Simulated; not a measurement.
# Al2Ag2Te3, a composed functional: a self-consistent calculation at fixed positions

Program: an electronic-structure code (development build), plane waves with its own PAW datasets. The cell is a crystal's, with a point defect. It was generated, and needn't be a real material.

## Input

Lengths are in Å, energies in eV and positions fractional. Keys for the starting density, mixing and convergence are left out.

```yaml
crystal:
  lattice:
    - [0.125383, 6.094759, 0.025151]
    - [6.143546, 0.125383, 0.020733]
    - [3.114986, 3.086441, -5.725233]
  atoms:
    - { symbol: Al, position: [0.502552, 0.49854, 0.999695] }
    - { symbol: Al, position: [0.252153, 0.759642, 0.501068] }
    - { symbol: Ag, position: [8.3e-05, 0.995014, 0.005953] }
    - { symbol: Ag, position: [0.752007, 0.247507, 0.495986] }
    - { symbol: Te, position: [0.359984, 0.366155, 0.7625] }
    - { symbol: Te, position: [0.867923, 0.870861, 0.752264] }
    - { symbol: Te, position: [0.131804, 0.626109, 0.253275] }
kpoints:
  mp_grid: { grid: [2, 2, 2], shift: [0, 0, 0] }
magnetization:
  spin_polarized: false
scf:
  occupations: { method: fermi_dirac }
hamiltonian:
  pseudopotentials: { kind: paw }
  xc:
    exchange: pbe
    correlation: pbe
    exx: [{ coeff: 0.309, omega: 0.527 }, { coeff: 0.076 }]
basis:
  ecutwfc: 420
```

## Result

The hybrid ran on the mesh above. Its free energy and density were then corrected to a 4×4×3 mesh, by adding the change that a PBE run showed between the two meshes.

- Free energy: -37219.3309 eV per cell, -5317.0473 eV per atom (its zero depends on the PAW datasets)
- Valence electrons: 92
- k-points at the start of the run: 8
- Spin: not polarised

Electrons near each atom are the smooth valence density's integral over a sphere (radii in Å: Al 1.40, Ag 1.40, Te 1.40). The spheres may overlap, only waves up to 11 Å⁻¹ are summed, and the values aren't ionic charges.

| Atom | Electrons |
|---|---|
| Al 1 | 1.95 |
| Al 2 | 1.98 |
| Ag 3 | 18.19 |
| Ag 4 | 18.16 |
| Te 5 | 14.29 |
| Te 6 | 14.31 |
| Te 7 | 14.31 |

Long-wave Fourier components of the smooth valence density, as its integral over the cell times exp(-iG·r), in electrons:

| h k l | d, Å | Re | Im |
|---|---|---|---|
| 0 0 1 | 5.748 | 0.95 | 12.4 |
| 0 1 0 | 5.430 | 6.21 | -5.18 |
| 0 1 1 | 5.401 | 23.3 | 23.4 |
| 1 0 0 | 5.400 | 24.4 | 4.62 |
| 1 0 1 | 5.364 | 4.97 | -24.3 |
| 1 1 1 | 4.415 | -12.1 | -2.81 |
| 1 -1 0 | 4.238 | 11.9 | 0.94 |
| 1 1 0 | 3.519 | 27.6 | 32.3 |
| 1 1 2 | 3.484 | 28.8 | -31.7 |
| 1 -1 -1 | 3.413 | 30.4 | -31.9 |
| 1 -1 1 | 3.409 | 29.8 | 30.3 |
| 0 1 -1 | 3.260 | 5.29 | 5.87 |
| 1 0 -1 | 3.255 | 18.9 | -6.34 |
| 0 1 2 | 3.241 | 21.0 | -21.4 |

This state isn't known to be the ground state.
